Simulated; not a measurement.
# Zr2P2O8, r2SCAN: a self-consistent calculation at fixed positions

Program: an electronic-structure code (development build), plane waves with its own PAW datasets. The cell is a known structure type with other elements put in, then strained and with its atoms displaced. It was generated, and needn't be a real material.

## Input

Lengths are in Å, energies in eV and positions fractional. Keys for the starting density, mixing and convergence are left out.

```yaml
crystal:
  lattice:
    - [-3.305256, 3.308575, 2.916637]
    - [3.30605, -3.307413, 2.91622]
    - [3.31275, 3.314907, -2.915319]
  atoms:
    - { symbol: Zr, position: [0.836977, 0.099923, 0.777457] }
    - { symbol: Zr, position: [0.13146, 0.879854, 0.225534] }
    - { symbol: P, position: [0.624111, 0.365161, 0.229184] }
    - { symbol: P, position: [0.361046, 0.611733, 0.770524] }
    - { symbol: O, position: [0.271072, 0.17275, 0.027146] }
    - { symbol: O, position: [0.205118, 0.654566, 0.901548] }
    - { symbol: O, position: [0.676586, 0.231688, 0.420082] }
    - { symbol: O, position: [0.208358, 0.280508, 0.551254] }
    - { symbol: O, position: [0.7454, 0.805101, 0.944424] }
    - { symbol: O, position: [0.790099, 0.735417, 0.425735] }
    - { symbol: O, position: [0.388735, 0.814085, 0.579378] }
    - { symbol: O, position: [0.791304, 0.314595, 0.082565] }
kpoints:
  mp_grid: { grid: [4, 4, 4], shift: [0.0, 0.0, 0.0] }
magnetization:
  spin_polarized: false
scf:
  occupations: { method: fermi_dirac }
  lower_state_search: "off"
hamiltonian:
  pseudopotentials: { kind: paw }
  xc: r2scan
basis:
  ecutwfc: 500
```

## Result

- Free energy: -14463.9038 eV per cell, -1205.3253 eV per atom (its zero depends on the PAW datasets)
- Energy extrapolated to zero smearing: -14463.8010 eV per cell
- Valence electrons: 82
- k-points at the start of the run: 36
- Spin: not polarised

Electrons near each atom are the smooth valence density's integral over a sphere (radii in Å: Zr 1.40, P 1.39, O 0.95). The spheres may overlap, only waves up to 11 Å⁻¹ are summed, and the values aren't ionic charges.

| Atom | Electrons |
|---|---|
| Zr 1 | 10.65 |
| Zr 2 | 10.27 |
| P 3 | 10.01 |
| P 4 | 9.75 |
| O 5 | 5.97 |
| O 6 | 6.23 |
| O 7 | 6.02 |
| O 8 | 5.94 |
| O 9 | 5.95 |
| O 10 | 5.84 |
| O 11 | 5.90 |
| O 12 | 6.16 |

Long-wave Fourier components of the smooth valence density, as its integral over the cell times exp(-iG·r), in electrons:

| h k l | d, Å | Re | Im |
|---|---|---|---|
| 0 0 1 | 4.687 | 3.45 | 0.60 |
| 1 -1 0 | 4.677 | -1.91 | 0.87 |
| 1 0 0 | 4.378 | 4.28 | 2.24 |
| 0 1 0 | 4.377 | 9.05 | 0.01 |
| 0 1 -1 | 4.377 | 2.34 | -0.47 |
| 1 0 -1 | 4.375 | 3.95 | 1.34 |
| 1 -1 1 | 3.312 | -22.2 | -1.68 |
| 1 -1 -1 | 3.309 | 21.5 | -1.04 |
| 1 1 -1 | 2.916 | 6.41 | 3.87 |
| 1 0 1 | 2.643 | 6.51 | -1.76 |
| 0 1 1 | 2.642 | -1.43 | 0.32 |
| 0 1 -2 | 2.642 | 3.28 | -1.51 |
| 1 0 -2 | 2.641 | 4.72 | -2.05 |
| 2 -1 0 | 2.639 | 0.72 | -1.92 |

This state isn't known to be the ground state.
